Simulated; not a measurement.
# Sn2Li2Mg2Pd2, PBEsol: a self-consistent calculation at fixed positions

Program: an electronic-structure code (development build), plane waves with its own PAW datasets. The cell is strained, with displaced atoms. It was generated, and needn't be a real material.

## Input

Lengths are in Å, energies in eV and positions fractional. Keys for the starting density, mixing and convergence are left out.

```yaml
crystal:
  lattice:
    - [-3.337704, 6.377798, 3.286989]
    - [3.300675, -0.011496, 3.272952]
    - [3.317679, 3.193136, -0.0285]
  atoms:
    - { symbol: Sn, position: [0.996891, 0.026856, 0.988917] }
    - { symbol: Sn, position: [0.492379, 0.506902, 0.048974] }
    - { symbol: Li, position: [0.382075, 0.143454, 0.759427] }
    - { symbol: Li, position: [0.857407, 0.628741, 0.766478] }
    - { symbol: Mg, position: [0.260295, 0.743965, 0.500782] }
    - { symbol: Mg, position: [0.764727, 0.238204, 0.506105] }
    - { symbol: Pd, position: [0.110593, 0.344458, 0.271486] }
    - { symbol: Pd, position: [0.645193, 0.927325, 0.214393] }
kpoints:
  mp_grid: { grid: [3, 5, 5], shift: [0.5, 0.5, 0.5] }
magnetization:
  spin_polarized: false
scf:
  occupations: { method: fermi_dirac, width: 0.034 }
  lower_state_search: "off"
hamiltonian:
  pseudopotentials: { kind: paw }
  xc: pbesol
basis:
  ecutwfc: 420
```

## Result

- Free energy: -29947.3651 eV per cell, -3743.4206 eV per atom (its zero depends on the PAW datasets)
- Energy extrapolated to zero smearing: -29947.3590 eV per cell
- Valence electrons: 90
- k-points at the start of the run: 38
- Spin: not polarised

Electrons near each atom are the smooth valence density's integral over a sphere (radii in Å: Sn 1.40, Li 1.40, Mg 1.40, Pd 1.40). The spheres may overlap, only waves up to 11 Å⁻¹ are summed, and the values aren't ionic charges.

| Atom | Electrons |
|---|---|
| Sn 1 | 12.37 |
| Sn 2 | 12.33 |
| Li 3 | 2.82 |
| Li 4 | 2.83 |
| Mg 5 | 8.92 |
| Mg 6 | 9.06 |
| Pd 7 | 17.35 |
| Pd 8 | 17.36 |

Long-wave Fourier components of the smooth valence density, as the integral over the cell of the density times exp(-iG·r), in electrons:

| h k l | d, Å | Re | Im |
|---|---|---|---|
| 1 0 0 | 7.554 | 2.58 | 2.45 |
| 0 1 1 | 3.970 | -1.05 | 0.82 |
| 0 1 0 | 3.957 | 4.73 | -6.80 |
| 1 0 1 | 3.885 | -1.81 | 4.64 |
| 0 0 1 | 3.793 | 4.94 | -24.5 |
| 2 0 0 | 3.777 | 2.74 | -18.6 |
| 1 -1 0 | 3.767 | 2.84 | 27.4 |
| 1 1 1 | 3.749 | 3.97 | 19.5 |
| 1 -1 -1 | 3.318 | 2.67 | 1.93 |
| 1 1 0 | 3.291 | 5.17 | 0.56 |
| 2 0 1 | 3.194 | 3.00 | -3.62 |
| 1 0 -1 | 3.045 | -3.68 | 2.06 |
| 2 -1 0 | 2.987 | 0.23 | 0.28 |
| 2 1 1 | 2.963 | -4.16 | 7.12 |

This state isn't known to be the ground state.
